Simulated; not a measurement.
# Nb, PBE: a self-consistent calculation at fixed positions

Program: an electronic-structure code (development build), plane waves with its own PAW datasets. The cell matches entry 4001053 of the Crystallography Open Database, at 1.008 times its volume per atom.

## Input

Lengths are in Å, energies in eV and positions fractional. Keys for the starting density, mixing and convergence are left out.

```yaml
crystal:
  lattice:
    - [-1.672443, 1.672443, 1.672443]
    - [1.672443, -1.672443, 1.672443]
    - [1.672443, 1.672443, -1.672443]
  atoms:
    - { symbol: Nb, position: [0.0, 0.0, 0.0] }
kpoints:
  mp_grid: { grid: [7, 7, 7], shift: [0.5, 0.5, 0.5] }
magnetization:
  spin_polarized: false
scf:
  occupations: { method: fermi_dirac }
  lower_state_search: "off"
hamiltonian:
  pseudopotentials: { kind: paw }
  xc: pbe
basis:
  ecutwfc: 420
```

## Result

- Free energy: -4552.2862 eV per cell, -4552.2862 eV per atom (its zero depends on the PAW datasets)
- Energy extrapolated to zero smearing: -4552.2611 eV per cell
- Valence electrons: 13
- k-points at the start of the run: 20
- Spin: not polarised

Electrons near each atom are the smooth valence density's integral over a sphere (radii in Å: Nb 1.40). The spheres may overlap, only waves up to 11 Å⁻¹ are summed, and the values aren't ionic charges.

| Atom | Electrons |
|---|---|
| Nb 1 | 11.42 |

Long-wave Fourier components of the smooth valence density, as its integral over the cell times exp(-iG·r), in electrons:

| h k l | d, Å | Re | Im |
|---|---|---|---|
| 1 0 0 | 2.365 | 4.93 | 0.00 |
| 0 0 1 | 2.365 | 4.93 | 0.00 |
| 0 1 0 | 2.365 | 4.93 | 0.00 |
| 0 1 -1 | 2.365 | 4.93 | 0.00 |
| 1 0 -1 | 2.365 | 4.93 | 0.00 |
| 1 -1 0 | 2.365 | 4.93 | 0.00 |
| 1 1 -1 | 1.672 | 2.49 | 0.00 |
| 1 -1 1 | 1.672 | 2.49 | 0.00 |
| 1 -1 -1 | 1.672 | 2.49 | 0.00 |
| 0 1 1 | 1.365 | 1.28 | 0.00 |
| 0 1 -2 | 1.365 | 1.28 | 0.00 |
| 0 2 -1 | 1.365 | 1.28 | 0.00 |
| 1 0 1 | 1.365 | 1.28 | 0.00 |
| 1 0 -2 | 1.365 | 1.28 | 0.00 |

This state isn't known to be the ground state.
